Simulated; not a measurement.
# TlSnIr4, a composed functional: a self-consistent calculation at fixed positions

Program: an electronic-structure code (development build), plane waves with its own PAW datasets. The cell is a known structure type with other elements put in, then strained and with its atoms displaced. It was generated, and needn't be a real material.

## Input

Lengths are in Å, energies in eV and positions fractional. Keys for the starting density, mixing and convergence are left out.

```yaml
crystal:
  lattice:
    - [0.009529, 3.678887, 3.61278]
    - [3.702636, -0.005803, 3.628112]
    - [3.665982, 3.657565, 0.030851]
  atoms:
    - { symbol: Tl, position: [0.991085, 0.01063, 0.981884] }
    - { symbol: Sn, position: [0.256526, 0.248873, 0.256378] }
    - { symbol: Ir, position: [0.607649, 0.639735, 0.639837] }
    - { symbol: Ir, position: [0.131205, 0.608209, 0.632118] }
    - { symbol: Ir, position: [0.626603, 0.617265, 0.15558] }
    - { symbol: Ir, position: [0.617248, 0.137503, 0.630019] }
kpoints:
  mp_grid: { grid: [4, 4, 4], shift: [0.5, 0.0, 0.0] }
magnetization:
  spin_polarized: false
scf:
  occupations: { method: gaussian, width: 0.2903 }
  lower_state_search: "off"
hamiltonian:
  pseudopotentials: { kind: paw }
  xc: { exchange: r2scan, correlation: pbe }
basis:
  ecutwfc: 500
```

## Result

- Free energy: -65278.6548 eV per cell, -10879.7758 eV per atom (its zero depends on the PAW datasets)
- Energy extrapolated to zero smearing: -65278.5170 eV per cell
- Valence electrons: 95
- k-points at the start of the run: 32
- Spin: not polarised

Electrons near each atom are the smooth valence density's integral over a sphere (radii in Å: Tl 1.40, Sn 1.40, Ir 1.40). The spheres may overlap, only waves up to 11 Å⁻¹ are summed, and the values aren't ionic charges.

| Atom | Electrons |
|---|---|
| Tl 1 | 11.42 |
| Sn 2 | 12.23 |
| Ir 3 | 16.36 |
| Ir 4 | 16.38 |
| Ir 5 | 16.41 |
| Ir 6 | 16.39 |

Long-wave Fourier components of the smooth valence density, as its integral over the cell times exp(-iG·r), in electrons:

| h k l | d, Å | Re | Im |
|---|---|---|---|
| 0 1 0 | 4.238 | -10.1 | 5.94 |
| 1 1 1 | 4.230 | -9.22 | -5.82 |
| 1 0 0 | 4.215 | -11.0 | 6.63 |
| 0 0 1 | 4.182 | -9.70 | 8.80 |
| 0 1 1 | 3.679 | 0.42 | 0.73 |
| 1 0 1 | 3.671 | 2.55 | 1.88 |
| 1 1 0 | 3.605 | -0.88 | 0.21 |
| 1 -1 0 | 2.608 | 12.8 | 1.74 |
| 1 2 1 | 2.591 | 12.9 | 2.58 |
| 1 1 2 | 2.589 | 13.2 | 3.82 |
| 2 1 1 | 2.578 | 12.5 | -1.50 |
| 0 1 -1 | 2.567 | 12.7 | -1.06 |
| 1 0 -1 | 2.559 | 12.5 | 0.44 |
| 0 2 1 | 2.225 | 15.2 | 14.3 |

This state isn't known to be the ground state.
